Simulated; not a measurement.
# Ba3Cd2Sb4, HSE06: a self-consistent calculation at fixed positions

Program: an electronic-structure code (development build), plane waves with its own PAW datasets. The cell is strained, with displaced atoms. It was generated, and needn't be a real material.

## Input

Lengths are in Å, energies in eV and positions fractional. Keys for the starting density, mixing and convergence are left out.

```yaml
crystal:
  lattice:
    - [0.093459, 4.842393, 0.133519]
    - [8.51148, -2.249973, -0.26564]
    - [2.946536, -0.139349, -6.96475]
  atoms:
    - { symbol: Ba, position: [0.160729, 0.294127, 0.419556] }
    - { symbol: Ba, position: [0.79672, 0.713561, 0.593657] }
    - { symbol: Ba, position: [0.005025, 0.993992, 0.996805] }
    - { symbol: Cd, position: [0.303544, 0.677656, 0.980941] }
    - { symbol: Cd, position: [0.661736, 0.374439, 0.042625] }
    - { symbol: Sb, position: [0.218022, 0.420019, 0.820217] }
    - { symbol: Sb, position: [0.781527, 0.575664, 0.19839] }
    - { symbol: Sb, position: [0.481168, 0.003285, 0.673389] }
    - { symbol: Sb, position: [0.48123, 0.991399, 0.354194] }
kpoints:
  mp_grid: { grid: [2, 1, 2], shift: [0, 0, 0] }
magnetization:
  spin_polarized: false
scf:
  occupations: { method: gaussian, width: 0.1394 }
hamiltonian:
  pseudopotentials: { kind: paw }
  xc: hse06
basis:
  ecutwfc: 420
```

## Result

The hybrid ran on the mesh above. Its free energy and density were then corrected to a 4×3×3 mesh, by adding the change that a PBE run showed between the two meshes.

- Free energy: -60339.9482 eV per cell, -6704.4387 eV per atom (its zero depends on the PAW datasets)
- Valence electrons: 130
- k-points at the start of the run: 4
- Spin: not polarised

Electrons near each atom are the smooth valence density's integral over a sphere (radii in Å: Ba 1.40, Cd 1.40, Sb 1.40). The spheres may overlap, only waves up to 11 Å⁻¹ are summed, and the values aren't ionic charges.

| Atom | Electrons |
|---|---|
| Ba 1 | 7.40 |
| Ba 2 | 7.41 |
| Ba 3 | 7.39 |
| Cd 4 | 18.81 |
| Cd 5 | 18.93 |
| Sb 6 | 13.27 |
| Sb 7 | 13.40 |
| Sb 8 | 13.42 |
| Sb 9 | 13.38 |

Long-wave Fourier components of the smooth valence density, as its integral over the cell times exp(-iG·r), in electrons:

| h k l | d, Å | Re | Im |
|---|---|---|---|
| 0 1 0 | 7.795 | -14.1 | 4.04 |
| 0 0 1 | 6.886 | 25.9 | -1.26 |
| 0 1 1 | 6.714 | -33.1 | 7.70 |
| 1 0 0 | 4.695 | -21.9 | -3.92 |
| 1 -1 0 | 4.542 | -16.9 | -5.73 |
| 0 1 -1 | 4.347 | -30.1 | -1.15 |
| 0 2 1 | 4.218 | -11.1 | 2.27 |
| 1 -1 -1 | 4.136 | 19.1 | -2.79 |
| 1 0 1 | 4.010 | 22.2 | -2.01 |
| 0 2 0 | 3.897 | 19.9 | 5.11 |
| 0 1 2 | 3.777 | -2.19 | 7.08 |
| 1 0 -1 | 3.761 | -18.5 | -2.08 |
| 1 1 0 | 3.648 | -8.25 | -5.58 |
| 1 1 1 | 3.612 | 29.9 | -1.66 |

This state isn't known to be the ground state.
